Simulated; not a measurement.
# Co2Ag2, PBE: a self-consistent calculation at fixed positions

Program: an electronic-structure code (development build), plane waves with its own PAW datasets. The cell is disordered. It was generated, and needn't be a real material.

## Input

Lengths are in Å, energies in eV and positions fractional. Keys for the starting density, mixing and convergence are left out.

```yaml
crystal:
  lattice:
    - [2.97048, 0.182994, 0.752448]
    - [-0.374059, 4.318381, 0.083778]
    - [-0.041736, 0.340469, 5.062942]
  atoms:
    - { symbol: Co, position: [0.380336, 0.465239, 0.269128] }
    - { symbol: Co, position: [0.681083, 0.853455, 0.88234] }
    - { symbol: Ag, position: [0.14512, 0.368965, 0.792365] }
    - { symbol: Ag, position: [0.829574, 0.991002, 0.364131] }
kpoints:
  mp_grid: { grid: [6, 4, 4], shift: [0.5, 0.5, 0.5] }
magnetization:
  spin_polarized: false
scf:
  occupations: { method: fermi_dirac }
  lower_state_search: "off"
hamiltonian:
  pseudopotentials: { kind: paw }
  xc: pbe
basis:
  ecutwfc: 420
```

## Result

- Free energy: -25429.8466 eV per cell, -6357.4616 eV per atom (its zero depends on the PAW datasets)
- Energy extrapolated to zero smearing: -25429.6530 eV per cell
- Valence electrons: 72
- k-points at the start of the run: 48
- Spin: not polarised

Electrons near each atom are the smooth valence density's integral over a sphere (radii in Å: Co 1.39, Ag 1.40). The spheres may overlap, only waves up to 11 Å⁻¹ are summed, and the values aren't ionic charges.

| Atom | Electrons |
|---|---|
| Co 1 | 16.38 |
| Co 2 | 16.38 |
| Ag 3 | 18.13 |
| Ag 4 | 18.14 |

Long-wave Fourier components of the smooth valence density, as its integral over the cell times exp(-iG·r), in electrons:

| h k l | d, Å | Re | Im |
|---|---|---|---|
| 0 0 1 | 4.904 | 2.95 | -1.39 |
| 0 1 0 | 4.315 | -0.49 | -1.99 |
| 0 1 1 | 3.402 | -3.67 | 4.11 |
| 0 1 -1 | 3.098 | -3.64 | 5.47 |
| 1 0 0 | 2.977 | -0.71 | 3.91 |
| 1 0 1 | 2.874 | -3.07 | 7.91 |
| 1 -1 0 | 2.500 | 22.5 | 35.5 |
| 0 0 2 | 2.452 | -20.3 | 29.6 |
| 1 1 1 | 2.409 | -0.73 | -32.1 |
| 1 1 0 | 2.404 | -10.4 | 21.7 |
| 1 -1 1 | 2.375 | -4.60 | -4.94 |
| 1 0 -1 | 2.308 | -4.26 | -6.77 |
| 0 1 2 | 2.224 | 10.1 | 18.9 |
| 1 0 2 | 2.169 | -10.6 | 14.1 |

This state isn't known to be the ground state.
